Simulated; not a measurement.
# Ru2Au2O8, PBE: a self-consistent calculation at fixed positions

Program: an electronic-structure code (development build), plane waves with its own PAW datasets. The cell is a known structure type with other elements put in, then strained and with its atoms displaced. It was generated, and needn't be a real material.

## Input

Lengths are in Å, energies in eV and positions fractional. Keys for the starting density, mixing and convergence are left out.

```yaml
crystal:
  lattice:
    - [-0.005874, 5.213567, 0.1933]
    - [5.18142, -0.005874, 0.072275]
    - [2.504075, 2.379996, -6.300393]
  atoms:
    - { symbol: Ru, position: [0.990305, 0.001801, 0.007684] }
    - { symbol: Ru, position: [0.741155, 0.241981, 0.503126] }
    - { symbol: Au, position: [0.501101, 0.507234, 0.992084] }
    - { symbol: Au, position: [0.252558, 0.753802, 0.50065] }
    - { symbol: O, position: [0.196114, 0.314226, 0.860451] }
    - { symbol: O, position: [0.064688, 0.211641, 0.345076] }
    - { symbol: O, position: [0.954666, 0.815758, 0.858263] }
    - { symbol: O, position: [0.584364, 0.447337, 0.344078] }
    - { symbol: O, position: [0.565293, 0.947811, 0.647239] }
    - { symbol: O, position: [0.677257, 0.042915, 0.146664] }
    - { symbol: O, position: [0.790318, 0.42231, 0.646716] }
    - { symbol: O, position: [0.190306, 0.805451, 0.137915] }
kpoints:
  mp_grid: { grid: [4, 4, 3], shift: [0.5, 0.5, 0.0] }
magnetization:
  spin_polarized: false
scf:
  occupations: { method: cold, width: 0.0132 }
  lower_state_search: "off"
hamiltonian:
  pseudopotentials: { kind: paw }
  xc: pbe
basis:
  ecutwfc: 420
```

## Result

- Free energy: -42579.0294 eV per cell, -3548.2525 eV per atom (its zero depends on the PAW datasets)
- Energy extrapolated to zero smearing: -42579.0293 eV per cell
- Valence electrons: 118
- k-points at the start of the run: 24
- Spin: not polarised

Electrons near each atom are the smooth valence density's integral over a sphere (radii in Å: Ru 1.40, Au 1.40, O 0.95). The spheres may overlap, only waves up to 11 Å⁻¹ are summed, and the values aren't ionic charges.

| Atom | Electrons |
|---|---|
| Ru 1 | 17.27 |
| Ru 2 | 17.74 |
| Au 3 | 17.47 |
| Au 4 | 17.46 |
| O 5 | 5.62 |
| O 6 | 5.59 |
| O 7 | 5.66 |
| O 8 | 5.69 |
| O 9 | 5.82 |
| O 10 | 5.68 |
| O 11 | 5.71 |
| O 12 | 5.66 |

Long-wave Fourier components of the smooth valence density, as its integral over the cell times exp(-iG·r), in electrons:

| h k l | d, Å | Re | Im |
|---|---|---|---|
| 0 0 1 | 6.419 | 1.09 | 0.07 |
| 1 0 0 | 4.948 | -0.63 | 2.02 |
| 0 1 0 | 4.849 | 1.63 | -0.61 |
| 0 1 1 | 4.759 | -0.02 | 0.88 |
| 1 0 1 | 4.706 | 1.36 | -2.16 |
| 1 -1 0 | 3.678 | -0.97 | 0.98 |
| 1 1 1 | 3.664 | -1.47 | -0.77 |
| 1 0 -1 | 3.428 | 6.02 | -4.32 |
| 0 1 -1 | 3.344 | 4.12 | 6.62 |
| 1 1 0 | 3.282 | 45.1 | 0.36 |
| 0 1 2 | 3.256 | 5.60 | -6.36 |
| 1 -1 -1 | 3.236 | 44.2 | 1.38 |
| 0 0 2 | 3.209 | 34.8 | -0.42 |
| 1 0 2 | 3.195 | 5.24 | 3.42 |

This state isn't known to be the ground state.
